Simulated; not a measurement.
# VZn3, a composed functional: a self-consistent calculation at fixed positions

Program: an electronic-structure code (development build), plane waves with its own PAW datasets. The cell matches entry 1527225 of the Crystallography Open Database, at 1.036 times its volume per atom.

## Input

Lengths are in Å, energies in eV and positions fractional. Keys for the starting density, mixing and convergence are left out.

```yaml
crystal:
  lattice:
    - [3.893975, 0.0, 0.0]
    - [0.0, 3.893975, 0.0]
    - [0.0, 0.0, 3.893975]
  atoms:
    - { symbol: V, position: [0.0, 0.0, 0.0] }
    - { symbol: Zn, position: [0.0, 0.5, 0.5] }
    - { symbol: Zn, position: [0.5, 0.0, 0.5] }
    - { symbol: Zn, position: [0.5, 0.5, 0.0] }
kpoints:
  mp_grid: { grid: [3, 3, 3], shift: [0, 0, 0] }
magnetization:
  spin_polarized: false
scf:
  occupations: { method: fermi_dirac }
hamiltonian:
  pseudopotentials: { kind: paw }
  xc: { exchange: pbe, correlation: pbe, exx: { coeff: 0.335 } }
basis:
  ecutwfc: 420
```

## Result

The hybrid ran on the mesh above. Its free energy and density were then corrected to a 5×5×5 mesh, by adding the change that a PBE run showed between the two meshes.

- Free energy: -12867.6762 eV per cell, -3216.9190 eV per atom (its zero depends on the PAW datasets)
- Valence electrons: 49
- k-points at the start of the run: 4
- Spin: not polarised

Electrons near each atom are the smooth valence density's integral over a sphere (radii in Å: V 1.40, Zn 1.40). The spheres may overlap, only waves up to 11 Å⁻¹ are summed, and the values aren't ionic charges.

| Atom | Electrons |
|---|---|
| V 1 | 11.93 |
| Zn 2 | 11.43 |
| Zn 3 | 11.43 |
| Zn 4 | 11.43 |

Long-wave Fourier components of the smooth valence density, as its integral over the cell times exp(-iG·r), in electrons:

| h k l | d, Å | Re | Im |
|---|---|---|---|
| 0 0 1 | 3.894 | 0.23 | 0.00 |
| 0 1 0 | 3.894 | 0.23 | 0.00 |
| 1 0 0 | 3.894 | 0.23 | 0.00 |
| 0 1 1 | 2.753 | -0.42 | 0.00 |
| 0 1 -1 | 2.753 | -0.42 | 0.00 |
| 1 0 1 | 2.753 | -0.42 | 0.00 |
| 1 0 -1 | 2.753 | -0.42 | 0.00 |
| 1 1 0 | 2.753 | -0.42 | 0.00 |
| 1 -1 0 | 2.753 | -0.42 | 0.00 |
| 1 1 1 | 2.248 | 27.4 | 0.00 |
| 1 1 -1 | 2.248 | 27.4 | 0.00 |
| 1 -1 1 | 2.248 | 27.4 | 0.00 |
| 1 -1 -1 | 2.248 | 27.4 | 0.00 |
| 0 0 2 | 1.947 | 24.2 | 0.00 |

This state isn't known to be the ground state.
